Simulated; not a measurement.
# Se8Pr4, PBE: a self-consistent calculation at fixed positions

Program: an electronic-structure code (development build), plane waves with its own PAW datasets. The cell is a known structure type with other elements put in, at an estimated volume. It was generated, and needn't be a real material.

## Input

Lengths are in Å, energies in eV and positions fractional. Keys for the starting density, mixing and convergence are left out.

```yaml
crystal:
  lattice:
    - [0.0, 5.409402, 5.409402]
    - [5.409402, 0.0, 5.409402]
    - [5.409402, 5.409402, 0.0]
  atoms:
    - { symbol: Se, position: [0.62596, 0.62596, 0.62596] }
    - { symbol: Se, position: [0.12212, 0.62596, 0.62596] }
    - { symbol: Se, position: [0.62596, 0.62596, 0.12212] }
    - { symbol: Se, position: [0.62596, 0.12212, 0.62596] }
    - { symbol: Pr, position: [0.36083, 0.36083, 0.36083] }
    - { symbol: Pr, position: [0.91751, 0.36083, 0.36083] }
    - { symbol: Pr, position: [0.36083, 0.36083, 0.91751] }
    - { symbol: Pr, position: [0.36083, 0.91751, 0.36083] }
    - { symbol: Se, position: [0.11142, 0.11142, 0.11142] }
    - { symbol: Se, position: [0.66574, 0.11142, 0.11142] }
    - { symbol: Se, position: [0.11142, 0.11142, 0.66574] }
    - { symbol: Se, position: [0.11142, 0.66574, 0.11142] }
kpoints:
  mp_grid: { grid: [3, 3, 3], shift: [0.0, 0.0, 0.0] }
magnetization:
  spin_polarized: false
scf:
  occupations: { method: fermi_dirac, width: 0.0721 }
  lower_state_search: "off"
hamiltonian:
  pseudopotentials: { kind: paw }
  xc: pbe
basis:
  ecutwfc: 420
```

## Result

- Free energy: -71502.5299 eV per cell, -5958.5442 eV per atom (its zero depends on the PAW datasets)
- Energy extrapolated to zero smearing: -71502.2521 eV per cell
- Valence electrons: 180
- k-points at the start of the run: 4
- Spin: not polarised

Electrons near each atom are the smooth valence density's integral over a sphere (radii in Å: Se 1.40, Pr 1.40). The spheres may overlap, only waves up to 11 Å⁻¹ are summed, and the values aren't ionic charges.

| Atom | Electrons |
|---|---|
| Se 1 | 14.98 |
| Se 2 | 14.98 |
| Se 3 | 14.98 |
| Se 4 | 14.98 |
| Pr 5 | 10.56 |
| Pr 6 | 10.56 |
| Pr 7 | 10.56 |
| Pr 8 | 10.56 |
| Se 9 | 15.13 |
| Se 10 | 15.13 |
| Se 11 | 15.13 |
| Se 12 | 15.13 |

Long-wave Fourier components of the smooth valence density, as the integral over the cell of the density times exp(-iG·r), in electrons:

| h k l | d, Å | Re | Im |
|---|---|---|---|
| 0 0 1 | 6.246 | -5.15 | -13.3 |
| 0 1 0 | 6.246 | -5.15 | -13.3 |
| 1 0 0 | 6.246 | -5.15 | -13.3 |
| 1 1 1 | 6.246 | -5.15 | 13.3 |
| 0 1 1 | 5.409 | 1.95 | 0.00 |
| 1 0 1 | 5.409 | 1.95 | 0.00 |
| 1 1 0 | 5.409 | 1.95 | 0.00 |
| 0 1 -1 | 3.825 | 2.45 | 0.00 |
| 1 0 -1 | 3.825 | 2.45 | 0.00 |
| 1 1 2 | 3.825 | 2.45 | 0.00 |
| 1 2 1 | 3.825 | 2.45 | 0.00 |
| 1 -1 0 | 3.825 | 2.45 | 0.00 |
| 2 1 1 | 3.825 | 2.45 | 0.00 |
| 0 1 2 | 3.262 | 11.5 | -7.48 |

This state isn't known to be the ground state. Spin polarisation was switched off, and a magnetic state may lie much lower.
